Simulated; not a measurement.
# SiAs, a composed functional: a self-consistent calculation at fixed positions

Program: an electronic-structure code (development build), plane waves with its own PAW datasets. The cell is a known structure type with other elements put in, then strained and with its atoms displaced. It was generated, and needn't be a real material.

## Input

Lengths are in Å, energies in eV and positions fractional. Keys for the starting density, mixing and convergence are left out.

```yaml
crystal:
  lattice:
    - [-0.01452, 2.655122, 2.698909]
    - [2.68832, -0.007435, 2.691824]
    - [2.686498, 2.646215, -0.005612]
  atoms:
    - { symbol: Si, position: [0.990733, 0.053473, 0.985693] }
    - { symbol: As, position: [0.249239, 0.231592, 0.301279] }
kpoints:
  mp_grid: { grid: [6, 6, 6], shift: [0.5, 0.5, 0.5] }
magnetization:
  spin_polarized: false
scf:
  occupations: { method: gaussian, width: 0.168 }
  lower_state_search: "off"
hamiltonian:
  pseudopotentials: { kind: paw }
  xc: { exchange: r2scan, correlation: pbe }
basis:
  ecutwfc: 500
```

## Result

- Free energy: -5501.8516 eV per cell, -2750.9258 eV per atom (its zero depends on the PAW datasets)
- Energy extrapolated to zero smearing: -5501.8409 eV per cell
- Valence electrons: 19
- k-points at the start of the run: 108
- Spin: not polarised

Electrons near each atom are the smooth valence density's integral over a sphere (radii in Å: Si 1.40, As 1.40). The spheres may overlap, only waves up to 11 Å⁻¹ are summed, and the values aren't ionic charges.

| Atom | Electrons |
|---|---|
| Si 1 | 3.73 |
| As 2 | 14.57 |

Long-wave Fourier components of the smooth valence density, as its integral over the cell times exp(-iG·r), in electrons:

| h k l | d, Å | Re | Im |
|---|---|---|---|
| 1 0 0 | 3.109 | 1.21 | -10.2 |
| 0 1 0 | 3.098 | 2.25 | -10.6 |
| 0 0 1 | 3.095 | -2.13 | -9.60 |
| 1 1 1 | 3.087 | 3.18 | 9.85 |
| 1 1 0 | 2.698 | -8.59 | -1.35 |
| 0 1 1 | 2.695 | -8.44 | 1.76 |
| 1 0 1 | 2.654 | -8.11 | 3.01 |
| 1 0 -1 | 1.911 | 6.39 | 2.18 |
| 1 2 1 | 1.902 | 6.71 | -0.57 |
| 1 -1 0 | 1.897 | 6.66 | -0.76 |
| 2 1 1 | 1.893 | 6.54 | -1.31 |
| 0 1 -1 | 1.892 | 6.06 | 2.86 |
| 1 1 2 | 1.885 | 5.72 | -3.33 |
| 1 -1 -1 | 1.628 | -1.39 | 5.39 |

This state isn't known to be the ground state.
